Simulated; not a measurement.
# S6P2Lu2, a composed functional: a self-consistent calculation at fixed positions

Program: an electronic-structure code (development build), plane waves with its own PAW datasets. The cell is a known structure type with other elements put in, then strained and with its atoms displaced. It was generated, and needn't be a real material.

## Input

Lengths are in Å, energies in eV and positions fractional. Keys for the starting density, mixing and convergence are left out.

```yaml
crystal:
  lattice:
    - [6.307798, 0.112016, 0.032043]
    - [-2.979448, 5.314613, -0.135963]
    - [-1.945671, -2.100979, 6.584422]
  atoms:
    - { symbol: S, position: [0.061184, 0.347805, 0.180452] }
    - { symbol: S, position: [0.906969, 0.663225, 0.795728] }
    - { symbol: S, position: [0.306272, 0.257634, 0.763864] }
    - { symbol: S, position: [0.684498, 0.742648, 0.262443] }
    - { symbol: S, position: [0.495377, 0.12249, 0.28316] }
    - { symbol: S, position: [0.485667, 0.851702, 0.730203] }
    - { symbol: P, position: [0.439073, 0.430172, 0.340112] }
    - { symbol: P, position: [0.547321, 0.560032, 0.670319] }
    - { symbol: Lu, position: [0.863381, 0.25932, 0.671453] }
    - { symbol: Lu, position: [0.106374, 0.73957, 0.329715] }
kpoints:
  mp_grid: { grid: [4, 4, 3], shift: [0.5, 0.5, 0.5] }
magnetization:
  spin_polarized: false
scf:
  occupations: { method: fermi_dirac, width: 0.0243 }
  lower_state_search: "off"
hamiltonian:
  pseudopotentials: { kind: paw }
  xc: { exchange: rpw86, correlation: pbe }
basis:
  ecutwfc: 420
```

## Result

- Free energy: -36646.3892 eV per cell, -3664.6389 eV per atom (its zero depends on the PAW datasets)
- Energy extrapolated to zero smearing: -36646.3830 eV per cell
- Valence electrons: 96
- k-points at the start of the run: 24
- Spin: not polarised

Electrons near each atom are the smooth valence density's integral over a sphere (radii in Å: S 1.32, P 1.39, Lu 1.40). The spheres may overlap, only waves up to 11 Å⁻¹ are summed, and the values aren't ionic charges.

| Atom | Electrons |
|---|---|
| S 1 | 5.56 |
| S 2 | 5.73 |
| S 3 | 5.41 |
| S 4 | 5.48 |
| S 5 | 5.51 |
| S 6 | 5.54 |
| P 7 | 5.35 |
| P 8 | 5.71 |
| Lu 9 | 22.94 |
| Lu 10 | 23.02 |

Long-wave Fourier components of the smooth valence density, as its integral over the cell times exp(-iG·r), in electrons:

| h k l | d, Å | Re | Im |
|---|---|---|---|
| 0 0 1 | 6.546 | -23.5 | 0.46 |
| 1 -1 0 | 5.306 | -23.0 | -2.52 |
| 1 0 0 | 5.119 | 19.8 | 2.83 |
| 1 0 -1 | 5.112 | 15.9 | 0.91 |
| 0 1 0 | 5.085 | -8.33 | 0.43 |
| 0 1 -1 | 4.836 | -28.5 | -0.57 |
| 1 -1 -1 | 4.269 | 31.7 | 2.88 |
| 1 -1 1 | 3.990 | -8.03 | 0.90 |
| 0 1 1 | 3.508 | 28.8 | -1.05 |
| 1 0 1 | 3.436 | -27.8 | -3.68 |
| 1 0 -2 | 3.429 | -29.0 | -2.14 |
| 0 0 2 | 3.273 | -37.5 | 1.02 |
| 0 1 -2 | 3.270 | 32.6 | -1.56 |
| 1 1 -1 | 3.178 | -38.6 | -4.35 |

This state isn't known to be the ground state.
